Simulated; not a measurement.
# S2Ce2F2, PBE +U: a self-consistent calculation at fixed positions

Program: an electronic-structure code (development build), plane waves with its own PAW datasets. The cell matches entry 1532162 of the Crystallography Open Database, at 1.014 times its volume per atom.

## Input

Lengths are in Å, energies in eV and positions fractional. Keys for the starting density, mixing and convergence are left out.

```yaml
crystal:
  lattice:
    - [4.0202905, 0.0, 0.0]
    - [0.0, 4.0202905, 0.0]
    - [0.0, 0.0, 6.99504222]
  atoms:
    - { symbol: S, position: [0.25, 0.25, 0.6493] }
    - { symbol: S, position: [0.75, 0.75, 0.3507] }
    - { symbol: Ce, position: [0.25, 0.25, 0.22921] }
    - { symbol: Ce, position: [0.75, 0.75, 0.77079] }
    - { symbol: F, position: [0.75, 0.25, 0.0] }
    - { symbol: F, position: [0.25, 0.75, 0.0] }
kpoints:
  mp_grid: { grid: [5, 5, 3], shift: [0.5, 0.5, 0.5] }
magnetization:
  spin_polarized: true
scf:
  occupations: { method: gaussian, width: 0.1031 }
hamiltonian:
  pseudopotentials: { kind: paw }
  xc: pbe
  hubbard:
    projectors: all-electron-ortho-atomic
    sites: [{ species: Ce, l: f, u_eff: 5.83 }]
basis:
  ecutwfc: 420
```

## Result

- Free energy: -16583.0175 eV per cell, -2763.8363 eV per atom (its zero depends on the PAW datasets)
- Energy extrapolated to zero smearing: -16583.0175 eV per cell
- Valence electrons: 50
- k-points at the start of the run: 38 (the crystal's symmetry wasn't imposed)
- Spin: collinear
- Total spin moment of the cell: about 2.0 μB

Electrons near each atom are the smooth valence density's integral over a sphere (radii in Å: S 1.32, Ce 1.40, F 0.96). The spheres may overlap, only waves up to 11 Å⁻¹ are summed, and the values aren't ionic charges. The spin moments are the program's own, from other spheres that don't overlap.

| Atom | Electrons | Spin moment, μB |
|---|---|---|
| S 1 | 5.41 | -0.01 |
| S 2 | 5.41 | -0.01 |
| Ce 3 | 9.18 | 0.96 |
| Ce 4 | 9.18 | 0.96 |
| F 5 | 6.72 | 0.00 |
| F 6 | 6.72 | 0.00 |

Long-wave Fourier components of the smooth valence density, as its integral over the cell times exp(-iG·r), in electrons:

| h k l | d, Å | Re | Im |
|---|---|---|---|
| 0 0 1 | 6.995 | 9.67 | 0.00 |
| 0 0 2 | 3.498 | -1.38 | 0.00 |
| 0 1 1 | 3.486 | -5.79 | 0.00 |
| 0 1 -1 | 3.486 | 5.79 | 0.00 |
| 1 0 1 | 3.486 | -5.79 | 0.00 |
| 1 0 -1 | 3.486 | 5.79 | 0.00 |
| 1 1 0 | 2.843 | -2.57 | 0.00 |
| 1 -1 0 | 2.843 | 2.57 | 0.00 |
| 0 1 2 | 2.639 | -5.81 | 0.00 |
| 0 1 -2 | 2.639 | 5.81 | 0.00 |
| 1 0 2 | 2.639 | -5.81 | 0.00 |
| 1 0 -2 | 2.639 | 5.81 | 0.00 |
| 1 1 1 | 2.634 | 11.7 | 0.00 |
| 1 1 -1 | 2.634 | 11.7 | 0.00 |

This state isn't known to be the ground state. An open f shell has many self-consistent states, and a run often ends in a higher one.
